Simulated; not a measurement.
# C4O8Rb4, r2SCAN: a self-consistent calculation at fixed positions

Program: an electronic-structure code (development build), plane waves with its own PAW datasets. The cell is strained, with displaced atoms. It was generated, and needn't be a real material.

## Input

Lengths are in Å, energies in eV and positions fractional. Keys for the starting density, mixing and convergence are left out.

```yaml
crystal:
  lattice:
    - [10.921366, -0.130442, -0.27714]
    - [-0.072741, 6.005245, -0.010506]
    - [-0.088929, -0.006045, 3.498896]
  atoms:
    - { symbol: C, position: [0.440447, 0.055619, 0.993267] }
    - { symbol: C, position: [0.56031, 0.933981, 0.004838] }
    - { symbol: C, position: [0.943647, 0.446124, 0.998962] }
    - { symbol: C, position: [0.059506, 0.561893, 0.005356] }
    - { symbol: O, position: [0.456847, 0.26077, 0.009161] }
    - { symbol: O, position: [0.545633, 0.732595, 0.00516] }
    - { symbol: O, position: [0.952362, 0.23937, 0.998423] }
    - { symbol: O, position: [0.048932, 0.764775, 0.00752] }
    - { symbol: O, position: [0.347394, 0.969371, 0.995789] }
    - { symbol: O, position: [0.654098, 0.017789, 0.001813] }
    - { symbol: O, position: [0.851135, 0.532114, 0.996193] }
    - { symbol: O, position: [0.149818, 0.475581, 0.991938] }
    - { symbol: Rb, position: [0.349626, 0.588351, 0.500038] }
    - { symbol: Rb, position: [0.652147, 0.40064, 0.495875] }
    - { symbol: Rb, position: [0.843999, 0.901033, 0.509793] }
    - { symbol: Rb, position: [0.155073, 0.092498, 0.506518] }
kpoints:
  mp_grid: { grid: [2, 3, 5], shift: [0.5, 0.5, 0.0] }
magnetization:
  spin_polarized: false
scf:
  occupations: { method: fermi_dirac }
  lower_state_search: "off"
hamiltonian:
  pseudopotentials: { kind: paw }
  xc: r2scan
basis:
  ecutwfc: 500
```

## Result

- Free energy: -18669.4282 eV per cell, -1166.8393 eV per atom (its zero depends on the PAW datasets)
- Energy extrapolated to zero smearing: -18669.4282 eV per cell
- Valence electrons: 100
- k-points at the start of the run: 15
- Spin: not polarised

Electrons near each atom are the smooth valence density's integral over a sphere (radii in Å: C 1.06, O 0.95, Rb 1.40). The spheres may overlap, only waves up to 11 Å⁻¹ are summed, and the values aren't ionic charges.

| Atom | Electrons |
|---|---|
| C 1 | 6.40 |
| C 2 | 6.51 |
| C 3 | 6.42 |
| C 4 | 6.60 |
| O 5 | 6.05 |
| O 6 | 6.09 |
| O 7 | 6.03 |
| O 8 | 6.07 |
| O 9 | 6.23 |
| O 10 | 6.24 |
| O 11 | 6.21 |
| O 12 | 6.24 |
| Rb 13 | 7.51 |
| Rb 14 | 7.51 |
| Rb 15 | 7.51 |
| Rb 16 | 7.50 |

Long-wave Fourier components of the smooth valence density, as the integral over the cell of the density times exp(-iG·r), in electrons:

| h k l | d, Å | Re | Im |
|---|---|---|---|
| 1 0 0 | 10.908 | -0.15 | 0.09 |
| 0 1 0 | 6.004 | -0.20 | 0.86 |
| 2 0 0 | 5.454 | 11.4 | -0.26 |
| 1 -1 0 | 5.314 | -8.76 | -0.06 |
| 1 1 0 | 5.207 | -9.18 | 0.29 |
| 2 -1 0 | 4.087 | 0.05 | -0.17 |
| 2 1 0 | 3.989 | -2.26 | -0.39 |
| 3 0 0 | 3.636 | -0.42 | -0.28 |
| 0 0 1 | 3.495 | 29.8 | 0.15 |
| 1 0 -1 | 3.379 | 0.19 | -0.70 |
| 1 0 1 | 3.281 | 0.56 | 0.64 |
| 3 -1 0 | 3.144 | 0.09 | -0.11 |
| 3 1 0 | 3.077 | 1.36 | -0.58 |
| 0 1 -1 | 3.027 | -0.12 | 0.63 |

This state isn't known to be the ground state.
